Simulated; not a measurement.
# Mn2DySi2, PBE: a self-consistent calculation at fixed positions

Program: an electronic-structure code (development build), plane waves with its own PAW datasets. The cell is a slab in vacuum. It was generated, and needn't be a real material.

## Input

Lengths are in Å, energies in eV and positions fractional. Keys for the starting density, mixing and convergence are left out.

```yaml
crystal:
  lattice:
    - [4.014839, 0.0, 0.0]
    - [2.005727, -5.608688, 0.0]
    - [0.0, 0.0, 19.81956883]
  atoms:
    - { symbol: Mn, position: [0.733876, 0.599264, 0.46850955] }
    - { symbol: Mn, position: [0.111199, 0.730906, 0.57113093] }
    - { symbol: Dy, position: [0.987866, 0.015834, 0.42886907] }
    - { symbol: Si, position: [0.340575, 0.384471, 0.4933971] }
    - { symbol: Si, position: [0.534846, 0.930067, 0.53824595] }
kpoints:
  mp_grid: { grid: [5, 3, 1], shift: [0.5, 0.0, 0.0] }
magnetization:
  spin_polarized: false
scf:
  occupations: { method: fermi_dirac }
  lower_state_search: "off"
hamiltonian:
  pseudopotentials: { kind: paw }
  xc: pbe
efield:
  axis: 3
  dipole_correction: true
  amplitude: 0.101
basis:
  ecutwfc: 420
```

## Result

- Free energy: -19666.8314 eV per cell, -3933.3663 eV per atom (its zero depends on the PAW datasets)
- Energy extrapolated to zero smearing: -19666.2782 eV per cell
- Valence electrons: 58
- k-points at the start of the run: 8
- Spin: not polarised

Electrons near each atom are the smooth valence density's integral over a sphere (radii in Å: Mn 1.40, Dy 1.40, Si 1.40). The spheres may overlap, only waves up to 11 Å⁻¹ are summed, and the values aren't ionic charges.

| Atom | Electrons |
|---|---|
| Mn 1 | 14.49 |
| Mn 2 | 14.32 |
| Dy 3 | 17.84 |
| Si 4 | 3.33 |
| Si 5 | 3.47 |

Long-wave Fourier components of the smooth valence density, as the integral over the cell of the density times exp(-iG·r), in electrons:

| h k l | d, Å | Re | Im |
|---|---|---|---|
| 0 0 1 | 19.820 | -53.5 | -4.25 |
| 0 0 2 | 9.910 | 41.1 | 7.71 |
| 0 0 3 | 6.606 | -24.3 | -9.95 |
| 0 1 0 | 5.609 | 4.84 | 18.7 |
| 0 1 1 | 5.397 | -8.54 | -22.2 |
| 0 1 -1 | 5.397 | 1.63 | -12.3 |
| 0 0 4 | 4.955 | 7.05 | 10.9 |
| 0 1 2 | 4.881 | 8.52 | 21.7 |
| 0 1 -2 | 4.881 | -9.04 | 4.90 |
| 0 1 3 | 4.276 | -4.97 | -17.1 |
| 0 1 -3 | 4.276 | 15.3 | 1.41 |
| 0 0 5 | 3.964 | 7.23 | -10.9 |
| 1 0 0 | 3.780 | 19.5 | 4.28 |
| 1 1 0 | 3.780 | 12.9 | 0.57 |

This state isn't known to be the ground state. Spin polarisation was switched off, and a magnetic state may lie much lower.
